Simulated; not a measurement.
# B3N6Li5Ge, LDA: a self-consistent calculation at fixed positions

Program: an electronic-structure code (development build), plane waves with its own PAW datasets. The cell is a crystal's, with a point defect. It was generated, and needn't be a real material.

## Input

Lengths are in Å, energies in eV and positions fractional. Keys for the starting density, mixing and convergence are left out.

```yaml
crystal:
  lattice:
    - [-3.285777, 3.288576, 3.281534]
    - [3.292053, -3.292555, 3.291789]
    - [3.280011, 3.286788, -3.285513]
  atoms:
    - { symbol: B, position: [0.995288, 0.496956, 0.495084] }
    - { symbol: B, position: [0.504288, 0.00088, 0.500566] }
    - { symbol: B, position: [0.507377, 0.502427, 0.005272] }
    - { symbol: "N", position: [0.999497, 0.320684, 0.317949] }
    - { symbol: "N", position: [0.317366, 0.995552, 0.31701] }
    - { symbol: "N", position: [0.001074, 0.681753, 0.681704] }
    - { symbol: "N", position: [0.686265, 4.0e-05, 0.684723] }
    - { symbol: "N", position: [0.322302, 0.323171, 0.002366] }
    - { symbol: "N", position: [0.680935, 0.680859, 0.998412] }
    - { symbol: Li, position: [0.997355, 0.998559, 0.001044] }
    - { symbol: Li, position: [0.499517, 0.495722, 0.4983] }
    - { symbol: Li, position: [0.501682, 0.996409, 0.999313] }
    - { symbol: Li, position: [0.000413, 0.000505, 0.499044] }
    - { symbol: Li, position: [0.002594, 0.503054, 0.00175] }
    - { symbol: Ge, position: [0.193234, 0.470342, 0.743018] }
kpoints:
  mp_grid: { grid: [4, 4, 4], shift: [0.0, 0.0, 0.0] }
magnetization:
  spin_polarized: false
scf:
  occupations: { method: fermi_dirac }
  lower_state_search: "off"
hamiltonian:
  pseudopotentials: { kind: paw }
  xc: lda
total_charge: 2
basis:
  ecutwfc: 420
```

## Result

- Free energy: -7919.9776 eV per cell, -527.9985 eV per atom (its zero depends on the PAW datasets)
- Energy extrapolated to zero smearing: -7919.8378 eV per cell
- Valence electrons: 66
- k-points at the start of the run: 36
- Spin: not polarised

Electrons near each atom are the smooth valence density's integral over a sphere (radii in Å: B 1.15, N 1.02, Li 1.40, Ge 1.40). The spheres may overlap, only waves up to 11 Å⁻¹ are summed, and the values aren't ionic charges.

| Atom | Electrons |
|---|---|
| B 1 | 6.36 |
| B 2 | 5.37 |
| B 3 | 5.95 |
| N 4 | 5.20 |
| N 5 | 5.03 |
| N 6 | 5.20 |
| N 7 | 5.01 |
| N 8 | 5.17 |
| N 9 | 5.14 |
| Li 10 | 3.55 |
| Li 11 | 2.71 |
| Li 12 | 2.74 |
| Li 13 | 2.86 |
| Li 14 | 2.99 |
| Ge 15 | 14.31 |

Long-wave Fourier components of the smooth valence density, as its integral over the cell times exp(-iG·r), in electrons:

| h k l | d, Å | Re | Im |
|---|---|---|---|
| 1 -1 0 | 4.652 | -0.16 | 11.5 |
| 0 1 0 | 4.652 | -9.64 | -1.88 |
| 0 1 -1 | 4.652 | 0.20 | 11.5 |
| 1 0 0 | 4.646 | 5.92 | -10.5 |
| 0 0 1 | 4.644 | 1.48 | 11.3 |
| 1 0 -1 | 4.643 | -9.12 | -3.46 |
| 1 -1 1 | 3.288 | -0.84 | -1.93 |
| 1 1 -1 | 3.287 | 17.6 | 4.89 |
| 1 -1 -1 | 3.286 | 18.7 | 1.23 |
| 1 -2 1 | 2.688 | 0.04 | 0.40 |
| 0 2 -1 | 2.687 | -5.75 | -8.51 |
| 1 -2 0 | 2.687 | -8.75 | -8.78 |
| 2 -1 0 | 2.684 | -1.24 | 4.74 |
| 1 1 0 | 2.683 | -12.9 | 7.83 |

This state isn't known to be the ground state.
